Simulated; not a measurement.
# Mg2Sn2Cs, PBE: a self-consistent calculation at fixed positions

Program: an electronic-structure code (development build), plane waves with its own PAW datasets. The cell is a known structure type with other elements put in, at an estimated volume. It was generated, and needn't be a real material.

## Input

Lengths are in Å, energies in eV and positions fractional. Keys for the starting density, mixing and convergence are left out.

```yaml
crystal:
  lattice:
    - [2.398051, 4.153545, 0.0]
    - [-2.398051, 4.153545, 0.0]
    - [0.0, 0.0, 8.144324]
  atoms:
    - { symbol: Mg, position: [0.3333, 0.3334, 0.6247] }
    - { symbol: Mg, position: [0.6667, 0.6666, 0.3753] }
    - { symbol: Sn, position: [0.3333, 0.3334, 0.268] }
    - { symbol: Sn, position: [0.6667, 0.6666, 0.732] }
    - { symbol: Cs, position: [0.0, 0.0, 0.0] }
kpoints:
  mp_grid: { grid: [4, 4, 3], shift: [0.0, 0.0, 0.0] }
magnetization:
  spin_polarized: false
scf:
  occupations: { method: fermi_dirac }
  lower_state_search: "off"
hamiltonian:
  pseudopotentials: { kind: paw }
  xc: pbe
basis:
  ecutwfc: 420
```

## Result

- Free energy: -21566.1865 eV per cell, -4313.2373 eV per atom (its zero depends on the PAW datasets)
- Energy extrapolated to zero smearing: -21566.1167 eV per cell
- Valence electrons: 57
- k-points at the start of the run: 17
- Spin: not polarised

Electrons near each atom are the smooth valence density's integral over a sphere (radii in Å: Mg 1.40, Sn 1.40, Cs 1.40). The spheres may overlap, only waves up to 11 Å⁻¹ are summed, and the values aren't ionic charges.

| Atom | Electrons |
|---|---|
| Mg 1 | 8.91 |
| Mg 2 | 8.91 |
| Sn 3 | 12.28 |
| Sn 4 | 12.28 |
| Cs 5 | 6.73 |

Long-wave Fourier components of the smooth valence density, as its integral over the cell times exp(-iG·r), in electrons:

| h k l | d, Å | Re | Im |
|---|---|---|---|
| 0 0 1 | 8.144 | -8.61 | 0.00 |
| 0 1 0 | 4.154 | -13.4 | 0.00 |
| 1 0 0 | 4.154 | -13.4 | 0.00 |
| 1 1 0 | 4.154 | -13.4 | 0.00 |
| 0 0 2 | 4.072 | -15.0 | 0.00 |
| 0 1 1 | 3.700 | 3.71 | 0.00 |
| 0 1 -1 | 3.700 | 17.8 | 0.00 |
| 1 0 1 | 3.700 | 3.70 | 0.00 |
| 1 0 -1 | 3.700 | 17.8 | 0.00 |
| 1 1 1 | 3.700 | 17.8 | 0.00 |
| 1 1 -1 | 3.700 | 3.70 | 0.00 |
| 0 1 2 | 2.908 | 1.51 | 0.00 |
| 0 1 -2 | 2.908 | 19.5 | 0.00 |
| 1 0 2 | 2.908 | 1.50 | 0.00 |

This state isn't known to be the ground state.
